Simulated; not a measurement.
# Cd4P6Br2, PBEsol: a self-consistent calculation at fixed positions

Program: an electronic-structure code (development build), plane waves with its own PAW datasets. The cell is disordered. It was generated, and needn't be a real material.

## Input

Lengths are in Å, energies in eV and positions fractional. Keys for the starting density, mixing and convergence are left out.

```yaml
crystal:
  lattice:
    - [5.675415, -1.275586, -0.042208]
    - [2.021645, 7.038505, 0.612714]
    - [-0.224598, 0.097344, 6.858492]
  atoms:
    - { symbol: Cd, position: [0.531105, 0.104679, 0.293119] }
    - { symbol: Cd, position: [0.323209, 0.786999, 0.059431] }
    - { symbol: Cd, position: [0.25494, 0.183597, 0.755465] }
    - { symbol: Cd, position: [0.929348, 0.560187, 0.872171] }
    - { symbol: P, position: [0.029541, 0.184497, 0.2125] }
    - { symbol: P, position: [0.744081, 0.190818, 0.892737] }
    - { symbol: P, position: [0.638946, 0.906844, 0.687188] }
    - { symbol: P, position: [0.098134, 0.818348, 0.508691] }
    - { symbol: P, position: [0.687647, 0.709132, 0.375125] }
    - { symbol: P, position: [0.231954, 0.4712, 0.357611] }
    - { symbol: Br, position: [0.825277, 0.350633, 0.518365] }
    - { symbol: Br, position: [0.430742, 0.570583, 0.70884] }
kpoints:
  mp_grid: { grid: [3, 3, 3], shift: [0.0, 0.0, 0.5] }
magnetization:
  spin_polarized: false
scf:
  occupations: { method: fermi_dirac }
  lower_state_search: "off"
hamiltonian:
  pseudopotentials: { kind: paw }
  xc: pbesol
basis:
  ecutwfc: 420
```

## Result

- Free energy: -42641.2168 eV per cell, -3553.4347 eV per atom (its zero depends on the PAW datasets)
- Energy extrapolated to zero smearing: -42641.1059 eV per cell
- Valence electrons: 124
- k-points at the start of the run: 14
- Spin: not polarised

Electrons near each atom are the smooth valence density's integral over a sphere (radii in Å: Cd 1.40, P 1.39, Br 1.40). The spheres may overlap, only waves up to 11 Å⁻¹ are summed, and the values aren't ionic charges.

| Atom | Electrons |
|---|---|
| Cd 1 | 18.57 |
| Cd 2 | 18.54 |
| Cd 3 | 18.53 |
| Cd 4 | 18.55 |
| P 5 | 3.99 |
| P 6 | 4.05 |
| P 7 | 4.03 |
| P 8 | 3.92 |
| P 9 | 4.01 |
| P 10 | 3.98 |
| Br 11 | 6.02 |
| Br 12 | 6.04 |

Long-wave Fourier components of the smooth valence density, as its integral over the cell times exp(-iG·r), in electrons:

| h k l | d, Å | Re | Im |
|---|---|---|---|
| 0 1 0 | 7.306 | 3.52 | -3.93 |
| 0 0 1 | 6.829 | 11.2 | 9.94 |
| 1 0 0 | 5.801 | -9.05 | -16.4 |
| 0 1 1 | 5.231 | -0.74 | -1.85 |
| 0 1 -1 | 4.778 | -9.47 | 34.4 |
| 1 1 0 | 4.686 | -23.3 | -7.87 |
| 1 0 -1 | 4.529 | 0.83 | -31.1 |
| 1 -1 0 | 4.412 | -27.3 | -12.8 |
| 1 0 1 | 4.321 | 11.7 | 9.61 |
| 1 1 1 | 3.900 | 14.1 | -26.5 |
| 1 -1 -1 | 3.870 | -24.9 | -24.2 |
| 1 1 -1 | 3.829 | -9.08 | 3.58 |
| 0 2 0 | 3.653 | -11.4 | -28.2 |
| 1 -1 1 | 3.561 | -8.21 | 19.1 |

This state isn't known to be the ground state.
